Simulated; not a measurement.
# PbCdLi2, a composed functional: a self-consistent calculation at fixed positions

Program: an electronic-structure code (development build), plane waves with its own PAW datasets. The cell matches entry 1524769 of the Crystallography Open Database, at 0.939 times its volume per atom.

## Input

Lengths are in Å, energies in eV and positions fractional. Keys for the starting density, mixing and convergence are left out.

```yaml
crystal:
  lattice:
    - [0.0, 3.347724, 3.347724]
    - [3.347724, 0.0, 3.347724]
    - [3.347724, 3.347724, 0.0]
  atoms:
    - { symbol: Pb, position: [0.5, 0.5, 0.5] }
    - { symbol: Cd, position: [0.0, 0.0, 0.0] }
    - { symbol: Li, position: [0.25, 0.25, 0.25] }
    - { symbol: Li, position: [0.75, 0.75, 0.75] }
kpoints:
  mp_grid: { grid: [5, 5, 5], shift: [0.0, 0.0, 0.0] }
magnetization:
  spin_polarized: false
scf:
  occupations: { method: fermi_dirac }
  lower_state_search: "off"
hamiltonian:
  pseudopotentials: { kind: paw }
  xc: { exchange: pbe, correlation: lyp }
basis:
  ecutwfc: 420
```

## Result

- Free energy: -20552.4613 eV per cell, -5138.1153 eV per atom (its zero depends on the PAW datasets)
- Energy extrapolated to zero smearing: -20552.4302 eV per cell
- Valence electrons: 40
- k-points at the start of the run: 10
- Spin: not polarised

Electrons near each atom are the smooth valence density's integral over a sphere (radii in Å: Pb 1.40, Cd 1.40, Li 1.40). The spheres may overlap, only waves up to 11 Å⁻¹ are summed, and the values aren't ionic charges.

| Atom | Electrons |
|---|---|
| Pb 1 | 12.15 |
| Cd 2 | 18.78 |
| Li 3 | 2.76 |
| Li 4 | 2.76 |

Long-wave Fourier components of the smooth valence density, as the integral over the cell of the density times exp(-iG·r), in electrons:

| h k l | d, Å | Re | Im |
|---|---|---|---|
| 0 0 1 | 3.866 | 6.14 | 0.00 |
| 0 1 0 | 3.866 | 6.14 | 0.00 |
| 1 0 0 | 3.866 | 6.14 | 0.00 |
| 1 1 1 | 3.866 | 6.14 | 0.00 |
| 0 1 1 | 3.348 | 18.8 | 0.00 |
| 1 0 1 | 3.348 | 18.8 | 0.00 |
| 1 1 0 | 3.348 | 18.8 | 0.00 |
| 0 1 -1 | 2.367 | 19.8 | 0.00 |
| 1 0 -1 | 2.367 | 19.8 | 0.00 |
| 1 1 2 | 2.367 | 19.8 | 0.00 |
| 1 2 1 | 2.367 | 19.8 | 0.00 |
| 1 -1 0 | 2.367 | 19.8 | 0.00 |
| 2 1 1 | 2.367 | 19.8 | 0.00 |
| 0 1 2 | 2.019 | 5.04 | 0.00 |

This state isn't known to be the ground state.
